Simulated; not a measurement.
# Sb2MgCu2, r2SCAN: a self-consistent calculation at fixed positions

Program: an electronic-structure code (development build), plane waves with its own PAW datasets. The cell is a crystal's, with a point defect. It was generated, and needn't be a real material.

## Input

Lengths are in Å, energies in eV and positions fractional. Keys for the starting density, mixing and convergence are left out.

```yaml
crystal:
  lattice:
    - [-3.109967, 0.008672, 3.096797]
    - [3.100275, 0.000796, 3.087105]
    - [-0.007876, 6.176523, 0.009468]
  atoms:
    - { symbol: Sb, position: [0.939301, 0.999234, 0.991419] }
    - { symbol: Sb, position: [0.52024, 0.547929, 0.540833] }
    - { symbol: Mg, position: [0.488479, 0.46748, 0.035903] }
    - { symbol: Cu, position: [0.08728, 0.492415, 0.260284] }
    - { symbol: Cu, position: [0.481551, 0.949724, 0.775983] }
kpoints:
  mp_grid: { grid: [4, 4, 3], shift: [0.0, 0.0, 0.5] }
magnetization:
  spin_polarized: false
scf:
  occupations: { method: gaussian, width: 0.0267 }
  lower_state_search: "off"
hamiltonian:
  pseudopotentials: { kind: paw }
  xc: r2scan
basis:
  ecutwfc: 500
```

## Result

- Free energy: -28186.1283 eV per cell, -5637.2257 eV per atom (its zero depends on the PAW datasets)
- Energy extrapolated to zero smearing: -28186.1278 eV per cell
- Valence electrons: 78
- k-points at the start of the run: 26
- Spin: not polarised

Electrons near each atom are the smooth valence density's integral over a sphere (radii in Å: Sb 1.40, Mg 1.40, Cu 1.40). The spheres may overlap, only waves up to 11 Å⁻¹ are summed, and the values aren't ionic charges.

| Atom | Electrons |
|---|---|
| Sb 1 | 13.16 |
| Sb 2 | 13.16 |
| Mg 3 | 9.03 |
| Cu 4 | 18.49 |
| Cu 5 | 18.83 |

Long-wave Fourier components of the smooth valence density, as its integral over the cell times exp(-iG·r), in electrons:

| h k l | d, Å | Re | Im |
|---|---|---|---|
| 0 0 1 | 6.176 | 10.8 | 1.79 |
| 1 0 0 | 4.389 | -11.1 | -5.52 |
| 0 1 0 | 4.375 | -8.20 | 6.14 |
| 1 0 1 | 3.584 | 1.26 | -26.8 |
| 1 0 -1 | 3.571 | 15.3 | 31.1 |
| 0 1 1 | 3.571 | 8.88 | 26.5 |
| 0 1 -1 | 3.570 | 22.2 | -33.5 |
| 1 -1 0 | 3.105 | -2.18 | 15.3 |
| 1 1 0 | 3.092 | -2.77 | 2.56 |
| 0 0 2 | 3.088 | -5.24 | 0.02 |
| 1 -1 1 | 2.777 | 9.23 | -0.27 |
| 1 -1 -1 | 2.771 | 0.48 | 1.78 |
| 1 1 1 | 2.768 | 19.1 | 7.43 |
| 1 1 -1 | 2.761 | -8.26 | 6.28 |

This state isn't known to be the ground state.
